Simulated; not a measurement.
# ZrCl2, PBE: a self-consistent calculation at fixed positions

Program: an electronic-structure code (development build), plane waves with its own PAW datasets. The system is an isolated atom, molecule or cluster in a periodic box.

## Input

Lengths are in Å, energies in eV and positions fractional. Keys for the starting density, mixing and convergence are left out.

```yaml
crystal:
  lattice:
    - [12.263856, 0.0, 0.0]
    - [0.0, 7.502814, 0.0]
    - [0.0, 0.0, 9.578951]
  atoms:
    - { symbol: Zr, position: [0.49841109, 0.500689041, 0.502596962] }
    - { symbol: Cl, position: [0.296808969, 0.48515429, 0.380002204] }
    - { symbol: Cl, position: [0.703191031, 0.51484571, 0.619997796] }
kpoints:
  mp_grid: { grid: [1, 1, 1], shift: [0.0, 0.0, 0.0] }
magnetization:
  spin_polarized: false
scf:
  occupations: { method: fermi_dirac, width: 0.0142 }
  lower_state_search: "off"
hamiltonian:
  pseudopotentials: { kind: paw }
  xc: pbe
basis:
  ecutwfc: 420
```

## Result

- Free energy: -6341.8862 eV per cell, -2113.9621 eV per atom (its zero depends on the PAW datasets)
- Energy extrapolated to zero smearing: -6341.8677 eV per cell
- Valence electrons: 26
- k-points at the start of the run: 1
- Spin: not polarised

Electrons near each atom are the smooth valence density's integral over a sphere (radii in Å: Zr 1.40, Cl 1.28). The spheres may overlap, only waves up to 11 Å⁻¹ are summed, and the values aren't ionic charges.

| Atom | Electrons |
|---|---|
| Zr 1 | 9.56 |
| Cl 2 | 6.09 |
| Cl 3 | 6.09 |

Long-wave Fourier components of the smooth valence density, as its integral over the cell times exp(-iG·r), in electrons:

| h k l | d, Å | Re | Im |
|---|---|---|---|
| 1 0 0 | 12.264 | -14.9 | -0.10 |
| 0 0 1 | 9.579 | -20.4 | 0.17 |
| 1 0 1 | 7.549 | 4.26 | -0.06 |
| 1 0 -1 | 7.549 | 21.2 | 0.26 |
| 0 1 0 | 7.503 | -22.8 | 0.04 |
| 1 1 0 | 6.400 | 12.0 | 0.05 |
| 1 -1 0 | 6.400 | 14.2 | 0.13 |
| 2 0 0 | 6.132 | -0.77 | 0.19 |
| 0 1 1 | 5.907 | 17.2 | -0.19 |
| 0 1 -1 | 5.907 | 18.7 | 0.11 |
| 1 1 1 | 5.322 | -2.87 | 0.09 |
| 1 1 -1 | 5.322 | -18.2 | -0.19 |
| 1 -1 1 | 5.322 | -4.80 | 0.02 |
| 1 -1 -1 | 5.322 | -19.3 | -0.27 |

This state isn't known to be the ground state.
